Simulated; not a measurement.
# O6HfCs2, a composed functional: a self-consistent calculation at fixed positions

Program: an electronic-structure code (development build), plane waves with its own PAW datasets. The cell is a known structure type with other elements put in, at an estimated volume, with no exact symmetry. It was generated, and needn't be a real material.

## Input

Lengths are in Å, energies in eV and positions fractional. Keys for the starting density, mixing and convergence are left out.

```yaml
crystal:
  lattice:
    - [0.02850934, 4.31826008, 4.34188779]
    - [4.35275929, 0.00963252, 4.3607646]
    - [4.33652582, 4.32090343, 0.02586599]
  atoms:
    - { symbol: O, position: [0.785052, 0.23034, 0.224185] }
    - { symbol: O, position: [0.226849, 0.750987, 0.247332] }
    - { symbol: O, position: [0.241784, 0.761331, 0.752593] }
    - { symbol: O, position: [0.764161, 0.268952, 0.731914] }
    - { symbol: O, position: [0.250298, 0.248492, 0.747308] }
    - { symbol: O, position: [0.759027, 0.757453, 0.239973] }
    - { symbol: Hf, position: [0.979386, 0.010242, 0.009747] }
    - { symbol: Cs, position: [0.269156, 0.245898, 0.250402] }
    - { symbol: Cs, position: [0.747014, 0.753842, 0.745576] }
kpoints:
  mp_grid: { grid: [4, 4, 4], shift: [0.0, 0.0, 0.0] }
magnetization:
  spin_polarized: false
scf:
  occupations: { method: fermi_dirac, width: 0.1358 }
  lower_state_search: "off"
hamiltonian:
  pseudopotentials: { kind: paw }
  xc:
    exchange: { pbe: { weight: 1.0, kappa: 0.96, mu: 0.2444 } }
    correlation: { pbe: { weight: 1.0, beta: 0.0521 } }
basis:
  ecutwfc: 420
```

## Result

- Free energy: -30596.8941 eV per cell, -3399.6549 eV per atom (its zero depends on the PAW datasets)
- Energy extrapolated to zero smearing: -30596.3551 eV per cell
- Valence electrons: 80
- k-points at the start of the run: 36
- Spin: not polarised

Electrons near each atom are the smooth valence density's integral over a sphere (radii in Å: O 0.95, Hf 1.40, Cs 1.40). The spheres may overlap, only waves up to 11 Å⁻¹ are summed, and the values aren't ionic charges.

| Atom | Electrons |
|---|---|
| O 1 | 5.54 |
| O 2 | 5.39 |
| O 3 | 5.34 |
| O 4 | 5.37 |
| O 5 | 5.34 |
| O 6 | 5.42 |
| Hf 7 | 24.56 |
| Cs 8 | 6.72 |
| Cs 9 | 6.72 |

Long-wave Fourier components of the smooth valence density, as its integral over the cell times exp(-iG·r), in electrons:

| h k l | d, Å | Re | Im |
|---|---|---|---|
| 1 1 1 | 5.022 | 24.7 | 0.08 |
| 0 1 0 | 5.007 | 22.7 | -1.36 |
| 0 0 1 | 4.982 | 22.2 | -1.36 |
| 1 0 0 | 4.978 | 23.7 | 2.83 |
| 1 1 0 | 4.338 | 20.9 | 1.40 |
| 0 1 1 | 4.330 | 21.0 | -3.52 |
| 1 0 1 | 4.315 | 21.1 | 0.81 |
| 1 2 1 | 3.081 | 15.0 | -1.71 |
| 2 1 1 | 3.062 | 15.0 | 1.00 |
| 1 1 2 | 3.061 | 15.1 | -2.52 |
| 0 1 -1 | 3.057 | 15.1 | 1.11 |
| 1 -1 0 | 3.052 | 14.9 | 3.14 |
| 1 0 -1 | 3.049 | 14.8 | 4.61 |
| 2 2 1 | 2.623 | 17.0 | 1.07 |

This state isn't known to be the ground state.
